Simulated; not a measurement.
# PtLu, a composed functional +U: a self-consistent calculation at fixed positions

Program: an electronic-structure code (development build), plane waves with its own PAW datasets. The cell is a known structure type with other elements put in, then strained and with its atoms displaced. It was generated, and needn't be a real material.

## Input

Lengths are in Å, energies in eV and positions fractional. Keys for the starting density, mixing and convergence are left out.

```yaml
crystal:
  lattice:
    - [3.327975, 0.018404, 0.020657]
    - [0.018404, 3.357245, -0.014727]
    - [0.020657, -0.014727, 3.322489]
  atoms:
    - { symbol: Pt, position: [0.97448, 0.115331, 0.954793] }
    - { symbol: Lu, position: [0.422582, 0.611722, 0.646499] }
kpoints:
  mp_grid: { grid: [5, 5, 5], shift: [0.5, 0.0, 0.5] }
magnetization:
  spin_polarized: false
scf:
  occupations: { method: gaussian, width: 0.0123 }
  lower_state_search: "off"
hamiltonian:
  pseudopotentials: { kind: paw }
  xc:
    exchange: { pbe: { weight: 1.0, kappa: 0.568, mu: 0.2297 } }
    correlation: { pbe: { weight: 1.0, beta: 0.0507 } }
  hubbard:
    projectors: all-electron-ortho-atomic
    sites: [{ species: Pt, l: d, u_eff: 6.25 }]
basis:
  ecutwfc: 420
```

## Result

- Free energy: -27283.6196 eV per cell, -13641.8098 eV per atom (its zero depends on the PAW datasets)
- Energy extrapolated to zero smearing: -27283.6194 eV per cell
- Valence electrons: 43
- k-points at the start of the run: 63
- Spin: not polarised

Electrons near each atom are the smooth valence density's integral over a sphere (radii in Å: Pt 1.40, Lu 1.40). The spheres may overlap, only waves up to 11 Å⁻¹ are summed, and the values aren't ionic charges.

| Atom | Electrons |
|---|---|
| Pt 1 | 17.47 |
| Lu 2 | 23.32 |

Eigenvalues of the Hubbard occupation matrices (for one spin):

- Pt 1 5d: 0.90 0.92 0.92 0.92 0.93

Long-wave Fourier components of the smooth valence density, as its integral over the cell times exp(-iG·r), in electrons:

| h k l | d, Å | Re | Im |
|---|---|---|---|
| 0 1 0 | 3.357 | -4.85 | 3.74 |
| 1 0 0 | 3.328 | -4.18 | -6.60 |
| 0 0 1 | 3.322 | 0.48 | 17.9 |
| 1 1 0 | 2.377 | 21.4 | -7.64 |
| 0 1 -1 | 2.372 | 18.7 | -3.91 |
| 1 0 1 | 2.366 | 20.8 | -2.57 |
| 0 1 1 | 2.351 | 6.73 | -18.0 |
| 1 -1 0 | 2.350 | 10.7 | 19.9 |
| 1 0 -1 | 2.337 | 10.5 | 13.2 |
| 1 1 1 | 1.935 | 0.62 | 9.38 |
| 1 -1 1 | 1.933 | -9.38 | 2.26 |
| 1 1 -1 | 1.931 | -5.35 | -12.3 |
| 1 -1 -1 | 1.905 | 10.9 | -7.02 |
| 0 2 0 | 1.679 | 2.22 | -14.4 |

This state isn't known to be the ground state.
